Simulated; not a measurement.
# CSb3In, PBE: a self-consistent calculation at fixed positions

Program: an electronic-structure code (development build), plane waves with its own PAW datasets. The cell is a known structure type with other elements put in, then strained and with its atoms displaced. It was generated, and needn't be a real material.

## Input

Lengths are in Å, energies in eV and positions fractional. Keys for the starting density, mixing and convergence are left out.

```yaml
crystal:
  lattice:
    - [4.962013, 0.027484, -0.023425]
    - [0.027484, 5.058257, -0.092786]
    - [-0.023425, -0.092786, 5.097072]
  atoms:
    - { symbol: C, position: [0.547607, 0.515408, 0.490298] }
    - { symbol: Sb, position: [0.542576, 0.477415, 0.004349] }
    - { symbol: Sb, position: [0.979032, 0.485063, 0.48319] }
    - { symbol: Sb, position: [0.574074, 0.045187, 0.494135] }
    - { symbol: In, position: [0.996172, 0.000348, 0.980752] }
kpoints:
  mp_grid: { grid: [4, 4, 4], shift: [0.5, 0.5, 0.0] }
magnetization:
  spin_polarized: false
scf:
  occupations: { method: fermi_dirac }
  lower_state_search: "off"
hamiltonian:
  pseudopotentials: { kind: paw }
  xc: pbe
basis:
  ecutwfc: 420
```

## Result

- Free energy: -25297.6512 eV per cell, -5059.5302 eV per atom (its zero depends on the PAW datasets)
- Energy extrapolated to zero smearing: -25297.6059 eV per cell
- Valence electrons: 62
- k-points at the start of the run: 32
- Spin: not polarised

Electrons near each atom are the smooth valence density's integral over a sphere (radii in Å: C 1.06, Sb 1.40, In 1.40). The spheres may overlap, only waves up to 11 Å⁻¹ are summed, and the values aren't ionic charges.

| Atom | Electrons |
|---|---|
| C 1 | 3.55 |
| Sb 2 | 12.90 |
| Sb 3 | 13.06 |
| Sb 4 | 12.97 |
| In 5 | 11.30 |

Long-wave Fourier components of the smooth valence density, as its integral over the cell times exp(-iG·r), in electrons:

| h k l | d, Å | Re | Im |
|---|---|---|---|
| 0 0 1 | 5.094 | -5.03 | -1.00 |
| 0 1 0 | 5.056 | -5.28 | -5.90 |
| 1 0 0 | 4.962 | -3.23 | 11.3 |
| 0 1 -1 | 3.656 | 1.97 | -0.15 |
| 1 0 -1 | 3.571 | 0.19 | -4.49 |
| 1 1 0 | 3.560 | 3.97 | 2.49 |
| 1 0 1 | 3.538 | 0.97 | -3.00 |
| 0 1 1 | 3.525 | 1.44 | 4.18 |
| 1 -1 0 | 3.522 | 0.56 | -2.78 |
| 1 1 -1 | 2.963 | 28.8 | -5.72 |
| 1 -1 1 | 2.923 | 29.9 | -2.35 |
| 1 1 1 | 2.875 | 27.9 | -2.31 |
| 1 -1 -1 | 2.872 | 29.7 | -5.79 |
| 0 0 2 | 2.547 | 30.9 | 3.52 |

This state isn't known to be the ground state.
